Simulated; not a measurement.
# NbF6Li2, r2SCAN: a self-consistent calculation at fixed positions

Program: an electronic-structure code (development build), plane waves with its own PAW datasets. The cell is strained, with displaced atoms. It was generated, and needn't be a real material.

## Input

Lengths are in Å, energies in eV and positions fractional. Keys for the starting density, mixing and convergence are left out.

```yaml
crystal:
  lattice:
    - [2.466371, 4.212038, 0.042692]
    - [-2.744015, 4.372336, 0.034353]
    - [0.007757, 0.041379, 4.560331]
  atoms:
    - { symbol: Nb, position: [0.999545, 0.007483, 0.989199] }
    - { symbol: F, position: [0.317638, 0.686744, 0.243272] }
    - { symbol: F, position: [0.994524, 0.330507, 0.258086] }
    - { symbol: F, position: [0.670425, 0.997243, 0.264648] }
    - { symbol: F, position: [0.999454, 0.667837, 0.738377] }
    - { symbol: F, position: [0.671899, 0.323153, 0.736973] }
    - { symbol: F, position: [0.33873, 0.003627, 0.753414] }
    - { symbol: Li, position: [0.334509, 0.326196, 0.499042] }
    - { symbol: Li, position: [0.665197, 0.667945, 0.505493] }
kpoints:
  mp_grid: { grid: [4, 4, 4], shift: [0.5, 0.5, 0.5] }
magnetization:
  spin_polarized: false
scf:
  occupations: { method: cold, width: 0.0101 }
  lower_state_search: "off"
hamiltonian:
  pseudopotentials: { kind: paw }
  xc: r2scan
basis:
  ecutwfc: 500
```

## Result

- Free energy: -9843.4969 eV per cell, -1093.7219 eV per atom (its zero depends on the PAW datasets)
- Energy extrapolated to zero smearing: -9843.4970 eV per cell
- Valence electrons: 61
- k-points at the start of the run: 32
- Spin: not polarised

Electrons near each atom are the smooth valence density's integral over a sphere (radii in Å: Nb 1.40, F 0.96, Li 1.40). The spheres may overlap, only waves up to 11 Å⁻¹ are summed, and the values aren't ionic charges.

| Atom | Electrons |
|---|---|
| Nb 1 | 11.41 |
| F 2 | 6.75 |
| F 3 | 6.75 |
| F 4 | 6.75 |
| F 5 | 6.74 |
| F 6 | 6.76 |
| F 7 | 6.77 |
| Li 8 | 3.34 |
| Li 9 | 3.35 |

Long-wave Fourier components of the smooth valence density, as its integral over the cell times exp(-iG·r), in electrons:

| h k l | d, Å | Re | Im |
|---|---|---|---|
| 0 1 0 | 4.577 | 8.14 | -0.35 |
| 0 0 1 | 4.560 | 3.17 | 0.64 |
| 1 0 0 | 4.328 | 7.34 | 0.28 |
| 1 1 0 | 4.285 | 6.54 | -0.32 |
| 0 1 1 | 3.240 | 9.46 | 0.31 |
| 0 1 -1 | 3.221 | 8.27 | 0.15 |
| 1 0 1 | 3.159 | 8.06 | -1.36 |
| 1 1 1 | 3.151 | 8.45 | -1.07 |
| 1 0 -1 | 3.119 | 8.64 | -1.01 |
| 1 1 -1 | 3.095 | 9.60 | -0.83 |
| 1 -1 0 | 2.601 | -7.31 | -0.14 |
| 1 2 0 | 2.574 | -5.71 | -0.24 |
| 2 1 0 | 2.440 | -4.99 | -0.22 |
| 0 2 0 | 2.289 | 1.30 | -0.24 |

This state isn't known to be the ground state.
